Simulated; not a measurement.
# Pd2Eu2Tl4, a composed functional: a self-consistent calculation at fixed positions

Program: an electronic-structure code (development build), plane waves with its own PAW datasets. The cell matches entry 7221480 of the Crystallography Open Database, at 1.009 times its volume per atom.

## Input

Lengths are in Å, energies in eV and positions fractional. Keys for the starting density, mixing and convergence are left out.

```yaml
crystal:
  lattice:
    - [4.487693, 0.0, 0.0]
    - [2.243846, -5.413435, 0.0]
    - [0.0, 0.0, -8.15646]
  atoms:
    - { symbol: Pd, position: [0.28306, 0.43388, 0.75] }
    - { symbol: Pd, position: [0.71694, 0.56612, 0.25] }
    - { symbol: Eu, position: [0.56698, 0.86604, 0.75] }
    - { symbol: Eu, position: [0.43302, 0.13396, 0.25] }
    - { symbol: Tl, position: [0.14403, 0.71194, 0.44878] }
    - { symbol: Tl, position: [0.85597, 0.28806, 0.94878] }
    - { symbol: Tl, position: [0.85597, 0.28806, 0.55122] }
    - { symbol: Tl, position: [0.14403, 0.71194, 0.05122] }
kpoints:
  mp_grid: { grid: [4, 4, 3], shift: [0.0, 0.5, 0.5] }
magnetization:
  spin_polarized: false
scf:
  occupations: { method: fermi_dirac }
  lower_state_search: "off"
hamiltonian:
  pseudopotentials: { kind: paw }
  xc:
    exchange: { pbe: { weight: 1.0, kappa: 0.883, mu: 0.1133 } }
    correlation: pbe
basis:
  ecutwfc: 420
```

## Result

- Free energy: -76099.9776 eV per cell, -9512.4972 eV per atom (its zero depends on the PAW datasets)
- Energy extrapolated to zero smearing: -76099.0459 eV per cell
- Valence electrons: 122
- k-points at the start of the run: 12
- Spin: not polarised

Electrons near each atom are the smooth valence density's integral over a sphere (radii in Å: Pd 1.40, Eu 1.40, Tl 1.40). The spheres may overlap, only waves up to 11 Å⁻¹ are summed, and the values aren't ionic charges.

| Atom | Electrons |
|---|---|
| Pd 1 | 17.26 |
| Pd 2 | 17.26 |
| Eu 3 | 14.67 |
| Eu 4 | 14.67 |
| Tl 5 | 11.35 |
| Tl 6 | 11.35 |
| Tl 7 | 11.35 |
| Tl 8 | 11.35 |

Long-wave Fourier components of the smooth valence density, as its integral over the cell times exp(-iG·r), in electrons:

| h k l | d, Å | Re | Im |
|---|---|---|---|
| 0 1 0 | 5.413 | -20.3 | 0.00 |
| 0 1 1 | 4.510 | 4.76 | 0.00 |
| 0 1 -1 | 4.510 | -4.76 | 0.00 |
| 1 0 0 | 4.146 | -5.43 | 0.00 |
| 1 1 0 | 4.146 | -5.43 | 0.00 |
| 0 0 2 | 4.078 | -23.4 | 0.00 |
| 1 0 1 | 3.696 | 8.73 | 0.00 |
| 1 0 -1 | 3.696 | -8.73 | 0.00 |
| 1 1 1 | 3.696 | -8.73 | 0.00 |
| 1 1 -1 | 3.696 | 8.73 | 0.00 |
| 0 1 2 | 3.257 | 3.32 | 0.00 |
| 0 1 -2 | 3.257 | 3.32 | 0.00 |
| 1 0 2 | 2.907 | 34.9 | 0.00 |
| 1 0 -2 | 2.907 | 34.9 | 0.00 |

This state isn't known to be the ground state.
